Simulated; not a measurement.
# P8Ge4, PBEsol with spin-orbit coupling: a self-consistent calculation at fixed positions

Program: an electronic-structure code (development build), plane waves with its own PAW datasets. The cell is a known structure type with other elements put in, at an estimated volume. It was generated, and needn't be a real material.

## Input

Lengths are in Å, energies in eV and positions fractional. Keys for the starting density, mixing and convergence are left out.

```yaml
crystal:
  lattice:
    - [5.726873, 0.0, 0.0]
    - [0.0, 5.726873, 0.0]
    - [0.0, 0.0, 5.726873]
  atoms:
    - { symbol: P, position: [0.39047, 0.39047, 0.39047] }
    - { symbol: P, position: [0.10953, 0.60953, 0.89047] }
    - { symbol: P, position: [0.89047, 0.10953, 0.60953] }
    - { symbol: P, position: [0.60953, 0.89047, 0.10953] }
    - { symbol: P, position: [0.60953, 0.60953, 0.60953] }
    - { symbol: P, position: [0.89047, 0.39047, 0.10953] }
    - { symbol: P, position: [0.10953, 0.89047, 0.39047] }
    - { symbol: P, position: [0.39047, 0.10953, 0.89047] }
    - { symbol: Ge, position: [0.0, 0.0, 0.0] }
    - { symbol: Ge, position: [0.5, 0.0, 0.5] }
    - { symbol: Ge, position: [0.5, 0.5, 0.0] }
    - { symbol: Ge, position: [0.0, 0.5, 0.5] }
kpoints:
  mp_grid: { grid: [3, 3, 3], shift: [0.0, 0.0, 0.0] }
magnetization:
  noncollinear: true
  spin_orbit: true
scf:
  occupations: { method: gaussian, width: 0.2468 }
hamiltonian:
  pseudopotentials: { kind: paw_fr }
  xc: pbesol
basis:
  ecutwfc: 420
```

## Result

- Free energy: -22933.8661 eV per cell, -1911.1555 eV per atom (its zero depends on the PAW datasets)
- Energy extrapolated to zero smearing: -22933.8298 eV per cell
- Valence electrons: 96
- k-points at the start of the run: 4
- Spin: spinor wavefunctions, with every site's spin moment under 0.01 μB

Electrons near each atom are the smooth valence density's integral over a sphere (radii in Å: P 1.39, Ge 1.40). The spheres may overlap, only waves up to 11 Å⁻¹ are summed, and the values aren't ionic charges.

| Atom | Electrons |
|---|---|
| P 1 | 4.79 |
| P 2 | 4.79 |
| P 3 | 4.79 |
| P 4 | 4.79 |
| P 5 | 4.79 |
| P 6 | 4.79 |
| P 7 | 4.79 |
| P 8 | 4.79 |
| Ge 9 | 13.39 |
| Ge 10 | 13.39 |
| Ge 11 | 13.39 |
| Ge 12 | 13.39 |

Long-wave Fourier components of the smooth valence density, as its integral over the cell times exp(-iG·r), in electrons:

| h k l | d, Å | Re | Im |
|---|---|---|---|
| 1 1 1 | 3.306 | 32.8 | 0.00 |
| 1 1 -1 | 3.306 | 32.8 | 0.00 |
| 1 -1 1 | 3.306 | 32.8 | 0.00 |
| 1 -1 -1 | 3.306 | 32.8 | 0.00 |
| 0 0 2 | 2.863 | 40.1 | 0.00 |
| 0 2 0 | 2.863 | 40.1 | 0.00 |
| 2 0 0 | 2.863 | 40.1 | 0.00 |
| 0 2 1 | 2.561 | 5.78 | 0.00 |
| 0 2 -1 | 2.561 | -5.78 | 0.00 |
| 1 0 2 | 2.561 | 5.78 | 0.00 |
| 1 0 -2 | 2.561 | -5.78 | 0.00 |
| 2 1 0 | 2.561 | 5.78 | 0.00 |
| 2 -1 0 | 2.561 | -5.78 | 0.00 |
| 1 1 2 | 2.338 | -3.23 | 0.00 |

This state isn't known to be the ground state.
